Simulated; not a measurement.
# Sc2H6, r2SCAN: a self-consistent calculation at fixed positions

Program: an electronic-structure code (development build), plane waves with its own PAW datasets. The cell is a known structure type with other elements put in, then strained and with its atoms displaced. It was generated, and needn't be a real material.

## Input

Lengths are in Å, energies in eV and positions fractional. Keys for the starting density, mixing and convergence are left out.

```yaml
crystal:
  lattice:
    - [-2.488371, 2.57212, 2.989038]
    - [2.565009, -2.604554, 3.083239]
    - [2.556062, 2.672245, -3.01705]
  atoms:
    - { symbol: Sc, position: [0.249646, 0.251468, 0.999247] }
    - { symbol: Sc, position: [0.749705, 0.751555, 0.003966] }
    - { symbol: H, position: [0.494733, 0.999114, 0.49891] }
    - { symbol: H, position: [0.997432, 0.497312, 0.49464] }
    - { symbol: H, position: [0.635214, 0.132467, 0.767858] }
    - { symbol: H, position: [0.138041, 0.369145, 0.505273] }
    - { symbol: H, position: [0.363963, 0.868155, 0.235674] }
    - { symbol: H, position: [0.863929, 0.632653, 0.497593] }
kpoints:
  mp_grid: { grid: [5, 5, 5], shift: [0.5, 0.5, 0.5] }
magnetization:
  spin_polarized: false
scf:
  occupations: { method: fermi_dirac }
  lower_state_search: "off"
hamiltonian:
  pseudopotentials: { kind: paw }
  xc: r2scan
basis:
  ecutwfc: 500
```

## Result

- Free energy: -4373.8966 eV per cell, -546.7371 eV per atom (its zero depends on the PAW datasets)
- Energy extrapolated to zero smearing: -4373.8268 eV per cell
- Valence electrons: 28
- k-points at the start of the run: 63
- Spin: not polarised

Electrons near each atom are the smooth valence density's integral over a sphere (radii in Å: Sc 1.40, H 0.66). The spheres may overlap, only waves up to 11 Å⁻¹ are summed, and the values aren't ionic charges.

| Atom | Electrons |
|---|---|
| Sc 1 | 9.40 |
| Sc 2 | 9.40 |
| H 3 | 0.69 |
| H 4 | 0.70 |
| H 5 | 0.68 |
| H 6 | 0.69 |
| H 7 | 0.68 |
| H 8 | 0.69 |

Long-wave Fourier components of the smooth valence density, as its integral over the cell times exp(-iG·r), in electrons:

| h k l | d, Å | Re | Im |
|---|---|---|---|
| 0 1 -1 | 3.990 | -0.24 | -0.02 |
| 1 0 0 | 3.946 | -0.01 | -0.02 |
| 1 0 -1 | 3.864 | -0.20 | 0.04 |
| 0 0 1 | 3.712 | 12.0 | -0.16 |
| 1 -1 0 | 3.615 | 11.8 | 0.14 |
| 1 1 -1 | 3.035 | -8.37 | 0.00 |
| 1 -1 1 | 2.621 | 12.1 | 0.06 |
| 1 -1 -1 | 2.559 | 11.9 | 0.23 |
| 1 1 0 | 2.362 | -11.9 | 0.05 |
| 0 2 -1 | 2.355 | -11.8 | 0.08 |
| 1 1 -2 | 2.337 | -11.8 | -0.13 |
| 2 0 -1 | 2.296 | -11.5 | -0.18 |
| 1 0 1 | 2.200 | -1.35 | 0.01 |
| 0 1 -2 | 2.197 | -1.77 | -0.01 |

This state isn't known to be the ground state.
